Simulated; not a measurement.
# Cs2S4Ag6, PBE: a self-consistent calculation at fixed positions

Program: an electronic-structure code (development build), plane waves with its own PAW datasets. The cell is strained, with displaced atoms. It was generated, and needn't be a real material.

## Input

Lengths are in Å, energies in eV and positions fractional. Keys for the starting density, mixing and convergence are left out.

```yaml
crystal:
  lattice:
    - [0.098762, 4.529302, -0.125903]
    - [8.145465, -2.079971, -0.25312]
    - [3.878395, 0.320754, -8.280908]
  atoms:
    - { symbol: Cs, position: [0.161304, 0.315273, 0.953095] }
    - { symbol: Cs, position: [0.8874, 0.727515, 0.037491] }
    - { symbol: S, position: [0.186289, 0.42742, 0.305765] }
    - { symbol: S, position: [0.820861, 0.625532, 0.685859] }
    - { symbol: Ag, position: [0.572324, 0.198014, 0.314448] }
    - { symbol: Ag, position: [0.377907, 0.844526, 0.638885] }
    - { symbol: Ag, position: [0.6946, 0.36722, 0.566049] }
    - { symbol: Ag, position: [0.414075, 0.583147, 0.453012] }
    - { symbol: Ag, position: [0.035233, 0.125771, 0.628315] }
    - { symbol: Ag, position: [0.980025, 0.859577, 0.393425] }
    - { symbol: S, position: [0.490745, 0.012808, 0.769145] }
    - { symbol: S, position: [0.408591, 0.907071, 0.250766] }
kpoints:
  mp_grid: { grid: [4, 3, 3], shift: [0.5, 0.0, 0.0] }
magnetization:
  spin_polarized: false
scf:
  occupations: { method: fermi_dirac }
  lower_state_search: "off"
hamiltonian:
  pseudopotentials: { kind: paw }
  xc: pbe
basis:
  ecutwfc: 420
```

## Result

- Free energy: -60495.2158 eV per cell, -5041.2680 eV per atom (its zero depends on the PAW datasets)
- Energy extrapolated to zero smearing: -60495.2134 eV per cell
- Valence electrons: 156
- k-points at the start of the run: 18
- Spin: not polarised

Electrons near each atom are the smooth valence density's integral over a sphere (radii in Å: Cs 1.40, S 1.32, Ag 1.40). The spheres may overlap, only waves up to 11 Å⁻¹ are summed, and the values aren't ionic charges.

| Atom | Electrons |
|---|---|
| Cs 1 | 6.69 |
| Cs 2 | 6.71 |
| S 3 | 5.23 |
| S 4 | 5.24 |
| Ag 5 | 17.86 |
| Ag 6 | 18.15 |
| Ag 7 | 18.12 |
| Ag 8 | 18.21 |
| Ag 9 | 18.02 |
| Ag 10 | 18.31 |
| S 11 | 5.46 |
| S 12 | 5.48 |

Long-wave Fourier components of the smooth valence density, as the integral over the cell of the density times exp(-iG·r), in electrons:

| h k l | d, Å | Re | Im |
|---|---|---|---|
| 0 0 1 | 8.116 | -67.1 | 1.33 |
| 0 1 1 | 7.344 | -0.41 | 3.91 |
| 0 1 0 | 7.287 | 9.31 | -0.76 |
| 0 1 2 | 4.536 | -30.3 | 1.63 |
| 0 1 -1 | 4.495 | 0.22 | -5.72 |
| 1 0 0 | 4.336 | -10.8 | -2.36 |
| 1 -1 0 | 4.299 | -2.37 | -10.6 |
| 1 0 1 | 4.165 | 14.8 | 4.92 |
| 0 2 1 | 4.097 | -2.68 | 0.39 |
| 0 0 2 | 4.058 | 7.04 | -5.90 |
| 1 -1 -1 | 3.937 | 9.24 | 6.94 |
| 1 -1 1 | 3.675 | -10.1 | 1.23 |
| 0 2 2 | 3.672 | 3.15 | 7.98 |
| 0 2 0 | 3.643 | -13.5 | 9.90 |

This state isn't known to be the ground state.
